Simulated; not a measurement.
# PdH3O, a composed functional: a self-consistent calculation at fixed positions

Program: an electronic-structure code (development build), plane waves with its own PAW datasets. The system is an isolated atom, molecule or cluster in a periodic box.

## Input

Lengths are in Å, energies in eV and positions fractional. Keys for the starting density, mixing and convergence are left out.

```yaml
crystal:
  lattice:
    - [9.712997, 0.0, 0.0]
    - [0.0, 9.673898, 0.0]
    - [0.0, 0.0, 9.350245]
  atoms:
    - { symbol: Pd, position: [0.490540559, 0.483359799, 0.501110096], spin: 1 }
    - { symbol: H, position: [0.637534113, 0.464823499, 0.575145188] }
    - { symbol: H, position: [0.485217898, 0.636069113, 0.425874276] }
    - { symbol: H, position: [0.362465887, 0.480739086, 0.623471866] }
    - { symbol: O, position: [0.464034208, 0.363930887, 0.376528134] }
kpoints:
  mp_grid: { grid: [1, 1, 1], shift: [0.0, 0.0, 0.0] }
magnetization:
  spin_polarized: true
scf:
  occupations: { method: fermi_dirac, width: 0.0134 }
hamiltonian:
  pseudopotentials: { kind: paw }
  xc: { exchange: b88, correlation: lda }
basis:
  ecutwfc: 420
```

## Result

- Free energy: -7662.1947 eV per cell, -1532.4389 eV per atom (its zero depends on the PAW datasets)
- Energy extrapolated to zero smearing: -7662.1947 eV per cell
- Valence electrons: 27
- k-points at the start of the run: 1
- Spin: collinear
- Total spin moment of the cell: about 1.0 μB

Electrons near each atom are the smooth valence density's integral over a sphere (radii in Å: Pd 1.40, H 0.66, O 0.95). The spheres may overlap, only waves up to 11 Å⁻¹ are summed, and the values aren't ionic charges. The spin moments are the program's own, from other spheres that don't overlap.

| Atom | Electrons | Spin moment, μB |
|---|---|---|
| Pd 1 | 18.12 | 0.23 |
| H 2 | 0.64 | 0.00 |
| H 3 | 0.61 | 0.00 |
| H 4 | 0.60 | 0.03 |
| O 5 | 5.63 | 0.32 |

Long-wave Fourier components of the smooth valence density, as its integral over the cell times exp(-iG·r), in electrons:

| h k l | d, Å | Re | Im |
|---|---|---|---|
| 1 0 0 | 9.713 | -25.0 | -2.44 |
| 0 1 0 | 9.674 | -23.3 | -5.86 |
| 0 0 1 | 9.350 | -23.5 | -3.35 |
| 1 1 0 | 6.854 | 20.6 | 7.30 |
| 1 -1 0 | 6.854 | 22.5 | -3.56 |
| 1 0 1 | 6.736 | 21.1 | 5.32 |
| 1 0 -1 | 6.736 | 22.6 | -1.66 |
| 0 1 1 | 6.723 | 18.0 | 6.09 |
| 0 1 -1 | 6.723 | 23.3 | 2.65 |
| 1 1 1 | 5.528 | -15.6 | -6.78 |
| 1 1 -1 | 5.528 | -21.5 | -4.21 |
| 1 -1 1 | 5.528 | -22.0 | 0.04 |
| 1 -1 -1 | 5.528 | -17.8 | 5.22 |
| 2 0 0 | 4.856 | 20.2 | 4.25 |

This state isn't known to be the ground state.
